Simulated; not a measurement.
# Ge4Rh2, PBE: a self-consistent calculation at fixed positions

Program: an electronic-structure code (development build), plane waves with its own PAW datasets. The cell is a known structure type with other elements put in, at an estimated volume. It was generated, and needn't be a real material.

## Input

Lengths are in Å, energies in eV and positions fractional. Keys for the starting density, mixing and convergence are left out.

```yaml
crystal:
  lattice:
    - [5.436889, 0.0, 0.0]
    - [0.0, 5.436889, 0.0]
    - [0.0, 0.0, 3.742479]
  atoms:
    - { symbol: Ge, position: [0.307, 0.307, 0.0] }
    - { symbol: Ge, position: [0.193, 0.807, 0.5] }
    - { symbol: Ge, position: [0.693, 0.693, 0.0] }
    - { symbol: Ge, position: [0.807, 0.193, 0.5] }
    - { symbol: Rh, position: [0.0, 0.0, 0.0], spin: 1, spin_axis: [0.30756, -0.12872, -0.94278] }
    - { symbol: Rh, position: [0.5, 0.5, 0.5], spin: 1, spin_axis: [0.04999, 0.6233, 0.78039] }
kpoints:
  mp_grid: { grid: [4, 4, 5], shift: [0.0, 0.0, 0.5] }
magnetization:
  noncollinear: true
  spin_orbit: false
scf:
  occupations: { method: methfessel_paxton, width: 0.0244 }
hamiltonian:
  pseudopotentials: { kind: paw }
  xc: pbe
basis:
  ecutwfc: 420
```

## Result

- Free energy: -29986.0589 eV per cell, -4997.6765 eV per atom (its zero depends on the PAW datasets)
- Energy extrapolated to zero smearing: -29986.0589 eV per cell
- Valence electrons: 90
- k-points at the start of the run: 18
- Spin: spinor wavefunctions
- Total spin moment of the cell: about (0.1, 0.1, 0.0) μB

Electrons near each atom are the smooth valence density's integral over a sphere (radii in Å: Ge 1.40, Rh 1.40). The spheres may overlap, only waves up to 11 Å⁻¹ are summed, and the values aren't ionic charges. The spin moments are the program's own, under a smooth weight round each atom that overlaps its neighbours', so an atom can show some of a neighbour's spin and they needn't add up to the total.

| Atom | Electrons | Spin moment (x, y, z), μB |
|---|---|---|
| Ge 1 | 13.02 | 0.01, 0.01, 0.00 |
| Ge 2 | 13.02 | 0.01, 0.01, 0.00 |
| Ge 3 | 13.02 | 0.01, 0.01, 0.00 |
| Ge 4 | 13.02 | 0.01, 0.01, 0.00 |
| Rh 5 | 16.79 | 0.01, 0.01, 0.00 |
| Rh 6 | 16.79 | 0.01, 0.01, 0.00 |

Long-wave Fourier components of the smooth valence density, as its integral over the cell times exp(-iG·r), in electrons:

| h k l | d, Å | Re | Im |
|---|---|---|---|
| 1 1 0 | 3.845 | 30.9 | 0.00 |
| 1 -1 0 | 3.845 | 30.9 | 0.00 |
| 0 1 1 | 3.083 | 8.29 | 0.00 |
| 0 1 -1 | 3.083 | 8.29 | 0.00 |
| 1 0 1 | 3.083 | 8.29 | 0.00 |
| 1 0 -1 | 3.083 | 8.29 | 0.00 |
| 0 2 0 | 2.718 | -7.91 | 0.00 |
| 2 0 0 | 2.718 | -7.91 | 0.00 |
| 1 1 1 | 2.682 | -31.5 | 0.00 |
| 1 1 -1 | 2.682 | -31.5 | 0.00 |
| 1 -1 1 | 2.682 | 31.5 | 0.00 |
| 1 -1 -1 | 2.682 | 31.5 | 0.00 |
| 1 2 0 | 2.432 | 20.7 | 0.00 |
| 1 -2 0 | 2.432 | -20.7 | 0.00 |

This state isn't known to be the ground state.
